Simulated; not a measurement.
# OH2, revPBE0: a self-consistent calculation at fixed positions

Program: an electronic-structure code (development build), plane waves with its own PAW datasets. The system is an isolated atom, molecule or cluster in a periodic box.

## Input

Lengths are in Å, energies in eV and positions fractional. Keys for the starting density, mixing and convergence are left out.

```yaml
crystal:
  lattice:
    - [11.480018, 0.0, 0.0]
    - [0.0, 11.437919, 0.0]
    - [0.0, 0.0, 11.038238]
  atoms:
    - { symbol: O, position: [0.490205688, 0.516857049, 0.470669838] }
    - { symbol: H, position: [0.5474427, 0.545776986, 0.529330162] }
    - { symbol: H, position: [0.4525573, 0.454223014, 0.503793571] }
kpoints:
  mp_grid: { grid: [1, 1, 1], shift: [0, 0, 0] }
magnetization:
  spin_polarized: false
scf:
  occupations: { method: methfessel_paxton, width: 0.0771 }
hamiltonian:
  pseudopotentials: { kind: paw }
  xc: revpbe0
basis:
  ecutwfc: 420
```

## Result

- Free energy: -600.3372 eV per cell, -200.1124 eV per atom (its zero depends on the PAW datasets)
- Valence electrons: 8
- k-points at the start of the run: 1
- Spin: not polarised

Electrons near each atom are the smooth valence density's integral over a sphere (radii in Å: O 0.95, H 0.66). The spheres may overlap, only waves up to 11 Å⁻¹ are summed, and the values aren't ionic charges.

| Atom | Electrons |
|---|---|
| O 1 | 6.03 |
| H 2 | 1.02 |
| H 3 | 1.21 |

Long-wave Fourier components of the smooth valence density, as its integral over the cell times exp(-iG·r), in electrons:

| h k l | d, Å | Re | Im |
|---|---|---|---|
| 1 0 0 | 11.480 | -7.72 | -0.40 |
| 0 1 0 | 11.438 | -7.70 | 0.69 |
| 0 0 1 | 11.038 | -7.64 | -1.05 |
| 1 1 0 | 8.103 | 7.41 | -0.28 |
| 1 -1 0 | 8.103 | 7.46 | 1.05 |
| 1 0 1 | 7.957 | 7.30 | 1.41 |
| 1 0 -1 | 7.957 | 7.47 | -0.64 |
| 0 1 1 | 7.943 | 7.45 | 0.37 |
| 0 1 -1 | 7.943 | 7.27 | -1.67 |
| 1 1 1 | 6.532 | -7.09 | -0.75 |
| 1 1 -1 | 6.532 | -7.07 | 1.28 |
| 1 -1 1 | 6.532 | -6.96 | -1.98 |
| 1 -1 -1 | 6.532 | -7.30 | -0.02 |
| 2 0 0 | 5.740 | 6.95 | 0.73 |

This state isn't known to be the ground state.
